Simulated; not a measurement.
# Cu2Se2Fe2O2, r2SCAN +U: a self-consistent calculation at fixed positions

Program: an electronic-structure code (development build), plane waves with its own PAW datasets. The cell is a known structure type with other elements put in, at an estimated volume. It was generated, and needn't be a real material.

## Input

Lengths are in Å, energies in eV and positions fractional. Keys for the starting density, mixing and convergence are left out.

```yaml
crystal:
  lattice:
    - [3.9676842, 0.0, 0.0]
    - [0.0, 3.9676842, 0.0]
    - [0.0, 0.0, 8.97475903]
  atoms:
    - { symbol: Cu, position: [0.75, 0.25, 0.5] }
    - { symbol: Cu, position: [0.25, 0.75, 0.5] }
    - { symbol: Se, position: [0.25, 0.25, 0.3442] }
    - { symbol: Se, position: [0.75, 0.75, 0.6558] }
    - { symbol: Fe, position: [0.25, 0.75, 0.0] }
    - { symbol: Fe, position: [0.75, 0.25, 0.0] }
    - { symbol: O, position: [0.25, 0.25, 0.9256] }
    - { symbol: O, position: [0.75, 0.75, 0.0744] }
kpoints:
  mp_grid: { grid: [5, 5, 2], shift: [0.5, 0.5, 0.5] }
magnetization:
  spin_polarized: true
scf:
  occupations: { method: fermi_dirac }
hamiltonian:
  pseudopotentials: { kind: paw }
  xc: r2scan
  hubbard:
    projectors: atomic
    sites:
      - { species: Cu, l: d, u_eff: 3.95 }
      - { species: Fe, l: d, u_eff: 1.34 }
basis:
  ecutwfc: 500
```

## Result

- Free energy: -34325.0882 eV per cell, -4290.6360 eV per atom (its zero depends on the PAW datasets)
- Energy extrapolated to zero smearing: -34325.0249 eV per cell
- Valence electrons: 114
- k-points at the start of the run: 25 (the crystal's symmetry wasn't imposed)
- Spin: collinear
- Total spin moment of the cell: about 0.0 μB

Electrons near each atom are the smooth valence density's integral over a sphere (radii in Å: Cu 1.40, Se 1.40, Fe 1.40, O 0.95). The spheres may overlap, only waves up to 11 Å⁻¹ are summed, and the values aren't ionic charges. The spin moments are the program's own, from other spheres that don't overlap.

| Atom | Electrons | Spin moment, μB |
|---|---|---|
| Cu 1 | 18.63 | 0.00 |
| Cu 2 | 18.63 | 0.00 |
| Se 3 | 15.04 | 0.00 |
| Se 4 | 15.04 | 0.00 |
| Fe 5 | 15.29 | 3.48 |
| Fe 6 | 15.29 | -3.48 |
| O 7 | 5.68 | 0.00 |
| O 8 | 5.68 | 0.00 |

Long-wave Fourier components of the smooth valence density, as its integral over the cell times exp(-iG·r), in electrons:

| h k l | d, Å | Re | Im |
|---|---|---|---|
| 0 0 1 | 8.975 | -12.9 | 0.00 |
| 0 0 2 | 4.487 | 56.1 | 0.00 |
| 0 1 1 | 3.629 | -15.5 | 0.00 |
| 0 1 -1 | 3.629 | 15.5 | 0.00 |
| 1 0 1 | 3.629 | -15.5 | 0.00 |
| 1 0 -1 | 3.629 | 15.5 | 0.00 |
| 0 0 3 | 2.992 | 16.0 | 0.00 |
| 0 1 2 | 2.972 | 27.2 | 0.00 |
| 0 1 -2 | 2.972 | -27.2 | 0.00 |
| 1 0 2 | 2.972 | 27.2 | 0.00 |
| 1 0 -2 | 2.972 | -27.2 | 0.00 |
| 1 1 0 | 2.806 | 20.6 | 0.00 |
| 1 -1 0 | 2.806 | -20.6 | 0.00 |
| 1 1 1 | 2.678 | -2.67 | 0.00 |

This state isn't known to be the ground state.
